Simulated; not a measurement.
# ZnBa, a composed functional: a self-consistent calculation at fixed positions

Program: an electronic-structure code (development build), plane waves with its own PAW datasets. The cell is a known structure type with other elements put in, at an estimated volume, with no exact symmetry. It was generated, and needn't be a real material.

## Input

Lengths are in Å, energies in eV and positions fractional. Keys for the starting density, mixing and convergence are left out.

```yaml
crystal:
  lattice:
    - [0.06866802, 3.04166387, 3.04970287]
    - [3.10573346, 0.04406725, 3.07430365]
    - [3.0709983, 3.03152949, 0.07880241]
  atoms:
    - { symbol: Zn, position: [0.44991, 0.50187, 0.456274] }
    - { symbol: Ba, position: [0.047785, 0.93358, 0.9855] }
kpoints:
  mp_grid: { grid: [5, 5, 5], shift: [0.0, 0.5, 0.0] }
magnetization:
  spin_polarized: false
scf:
  occupations: { method: fermi_dirac }
  lower_state_search: "off"
hamiltonian:
  pseudopotentials: { kind: paw }
  xc:
    exchange: { pbe: { weight: 1.0, kappa: 1.118, mu: 0.1495 } }
    correlation: pbesol
basis:
  ecutwfc: 420
```

## Result

- Free energy: -9185.9065 eV per cell, -4592.9533 eV per atom (its zero depends on the PAW datasets)
- Energy extrapolated to zero smearing: -9185.8716 eV per cell
- Valence electrons: 22
- k-points at the start of the run: 63
- Spin: not polarised

Electrons near each atom are the smooth valence density's integral over a sphere (radii in Å: Zn 1.40, Ba 1.40). The spheres may overlap, only waves up to 11 Å⁻¹ are summed, and the values aren't ionic charges.

| Atom | Electrons |
|---|---|
| Zn 1 | 11.33 |
| Ba 2 | 7.52 |

Long-wave Fourier components of the smooth valence density, as its integral over the cell times exp(-iG·r), in electrons:

| h k l | d, Å | Re | Im |
|---|---|---|---|
| 1 1 1 | 3.572 | -3.30 | -4.11 |
| 0 1 0 | 3.504 | -5.10 | 1.90 |
| 1 0 0 | 3.467 | -4.49 | -4.11 |
| 0 0 1 | 3.451 | -4.45 | -2.08 |
| 0 1 1 | 3.053 | 11.3 | 3.90 |
| 1 1 0 | 3.021 | 11.5 | 2.94 |
| 1 0 1 | 3.014 | 10.4 | 4.06 |
| 1 2 1 | 2.184 | 6.92 | 4.50 |
| 1 1 2 | 2.156 | 5.76 | 5.49 |
| 2 1 1 | 2.153 | 5.59 | 5.11 |
| 1 -1 0 | 2.133 | 7.32 | 1.27 |
| 0 1 -1 | 2.115 | 7.58 | -1.47 |
| 1 0 -1 | 2.112 | 7.80 | -0.22 |
| 1 2 2 | 1.863 | -3.52 | -4.05 |

This state isn't known to be the ground state.
